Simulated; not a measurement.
# Sb2Rh2Mn2, PBE: a self-consistent calculation at fixed positions

Program: an electronic-structure code (development build), plane waves with its own PAW datasets. The cell is strained, with displaced atoms. It was generated, and needn't be a real material.

## Input

Lengths are in Å, energies in eV and positions fractional. Keys for the starting density, mixing and convergence are left out.

```yaml
crystal:
  lattice:
    - [-2.979767, -0.064138, 3.07089]
    - [3.035701, -0.042272, 3.126824]
    - [0.021866, 6.244932, -0.10641]
  atoms:
    - { symbol: Sb, position: [0.988657, 0.000648, 0.000233] }
    - { symbol: Sb, position: [0.548042, 0.478399, 0.504575] }
    - { symbol: Rh, position: [0.001674, 0.486997, 0.259482] }
    - { symbol: Rh, position: [0.519544, 0.010429, 0.761985] }
    - { symbol: Mn, position: [0.998801, 0.035379, 0.491406] }
    - { symbol: Mn, position: [0.492139, 0.482067, 0.9872] }
kpoints:
  mp_grid: { grid: [4, 4, 3], shift: [0.0, 0.5, 0.0] }
magnetization:
  spin_polarized: false
scf:
  occupations: { method: fermi_dirac, width: 0.0285 }
  lower_state_search: "off"
hamiltonian:
  pseudopotentials: { kind: paw }
  xc: pbe
basis:
  ecutwfc: 420
```

## Result

- Free energy: -33570.1996 eV per cell, -5595.0333 eV per atom (its zero depends on the PAW datasets)
- Energy extrapolated to zero smearing: -33570.1727 eV per cell
- Valence electrons: 94
- k-points at the start of the run: 24
- Spin: not polarised

Electrons near each atom are the smooth valence density's integral over a sphere (radii in Å: Sb 1.40, Rh 1.40, Mn 1.40). The spheres may overlap, only waves up to 11 Å⁻¹ are summed, and the values aren't ionic charges.

| Atom | Electrons |
|---|---|
| Sb 1 | 13.22 |
| Sb 2 | 13.23 |
| Rh 3 | 16.43 |
| Rh 4 | 16.47 |
| Mn 5 | 14.32 |
| Mn 6 | 14.27 |

Long-wave Fourier components of the smooth valence density, as its integral over the cell times exp(-iG·r), in electrons:

| h k l | d, Å | Re | Im |
|---|---|---|---|
| 0 0 1 | 6.242 | 0.22 | 0.69 |
| 0 1 0 | 4.356 | -0.10 | -7.71 |
| 1 0 0 | 4.276 | 0.59 | 5.15 |
| 0 1 -1 | 3.603 | -0.51 | -19.9 |
| 1 0 -1 | 3.576 | -3.10 | 23.2 |
| 0 1 1 | 3.541 | -0.95 | 24.8 |
| 1 0 1 | 3.481 | -6.41 | -28.3 |
| 0 0 2 | 3.121 | 17.4 | 5.32 |
| 1 1 0 | 3.097 | 17.0 | -0.16 |
| 1 -1 0 | 3.007 | 15.9 | 0.26 |
| 1 1 -1 | 2.813 | 2.90 | 5.20 |
| 1 1 1 | 2.737 | -2.79 | 6.40 |
| 1 -1 -1 | 2.717 | 0.21 | 0.68 |
| 1 -1 1 | 2.701 | 1.42 | 1.59 |

This state isn't known to be the ground state.
